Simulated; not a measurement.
# S8EuRh6, r2SCAN: a self-consistent calculation at fixed positions

Program: an electronic-structure code (development build), plane waves with its own PAW datasets. The cell is a known structure type with other elements put in, then strained and with its atoms displaced. It was generated, and needn't be a real material.

## Input

Lengths are in Å, energies in eV and positions fractional. Keys for the starting density, mixing and convergence are left out.

```yaml
crystal:
  lattice:
    - [6.360988, 0.000969, -0.019534]
    - [0.119644, 6.362731, -0.003734]
    - [0.099166, 0.113183, 6.376096]
  atoms:
    - { symbol: S, position: [0.243756, 0.285324, 0.254148] }
    - { symbol: S, position: [0.729671, 0.780979, 0.73381] }
    - { symbol: Eu, position: [0.032138, 0.007529, 0.013707] }
    - { symbol: S, position: [0.381196, 0.105405, 0.775129] }
    - { symbol: S, position: [0.702975, 0.390529, 0.133693] }
    - { symbol: S, position: [0.170408, 0.718597, 0.362129] }
    - { symbol: S, position: [0.602793, 0.883852, 0.285889] }
    - { symbol: S, position: [0.266989, 0.606583, 0.892489] }
    - { symbol: S, position: [0.879948, 0.239126, 0.624993] }
    - { symbol: Rh, position: [0.234989, 0.414929, 0.57753] }
    - { symbol: Rh, position: [0.576427, 0.227212, 0.371876] }
    - { symbol: Rh, position: [0.416684, 0.558986, 0.177156] }
    - { symbol: Rh, position: [0.782485, 0.573414, 0.41874] }
    - { symbol: Rh, position: [0.456676, 0.817776, 0.607486] }
    - { symbol: Rh, position: [0.541671, 0.43004, 0.782644] }
kpoints:
  mp_grid: { grid: [3, 3, 3], shift: [0.0, 0.5, 0.5] }
magnetization:
  spin_polarized: false
scf:
  occupations: { method: fermi_dirac }
  lower_state_search: standard
hamiltonian:
  pseudopotentials: { kind: paw }
  xc: r2scan
basis:
  ecutwfc: 500
```

## Result

- Free energy: -54515.0644 eV per cell, -3634.3376 eV per atom (its zero depends on the PAW datasets)
- Energy extrapolated to zero smearing: -54514.8670 eV per cell
- Valence electrons: 167
- k-points at the start of the run: 14
- Spin: not polarised

Electrons near each atom are the smooth valence density's integral over a sphere (radii in Å: S 1.32, Eu 1.40, Rh 1.40). The spheres may overlap, only waves up to 11 Å⁻¹ are summed, and the values aren't ionic charges.

| Atom | Electrons |
|---|---|
| S 1 | 5.86 |
| S 2 | 5.96 |
| Eu 3 | 14.66 |
| S 4 | 5.65 |
| S 5 | 6.27 |
| S 6 | 5.61 |
| S 7 | 5.62 |
| S 8 | 5.96 |
| S 9 | 5.30 |
| Rh 10 | 16.68 |
| Rh 11 | 16.98 |
| Rh 12 | 17.40 |
| Rh 13 | 16.48 |
| Rh 14 | 17.12 |
| Rh 15 | 16.74 |

Long-wave Fourier components of the smooth valence density, as its integral over the cell times exp(-iG·r), in electrons:

| h k l | d, Å | Re | Im |
|---|---|---|---|
| 0 0 1 | 6.376 | -25.3 | -2.52 |
| 0 1 0 | 6.362 | -32.5 | -3.71 |
| 1 0 0 | 6.359 | -41.1 | -5.41 |
| 0 1 1 | 4.543 | 13.6 | 4.05 |
| 1 1 0 | 4.540 | 21.2 | 1.85 |
| 1 0 1 | 4.530 | 22.8 | -10.4 |
| 1 0 -1 | 4.476 | 7.43 | -4.73 |
| 0 1 -1 | 4.465 | 16.7 | -3.76 |
| 1 -1 0 | 4.456 | 20.0 | 2.29 |
| 1 1 1 | 3.736 | 38.3 | -4.29 |
| 1 1 -1 | 3.662 | 24.4 | 5.08 |
| 1 -1 -1 | 3.659 | 29.3 | -4.82 |
| 1 -1 1 | 3.647 | 12.5 | 1.93 |
| 0 0 2 | 3.188 | -4.16 | -3.90 |

This state isn't known to be the ground state.
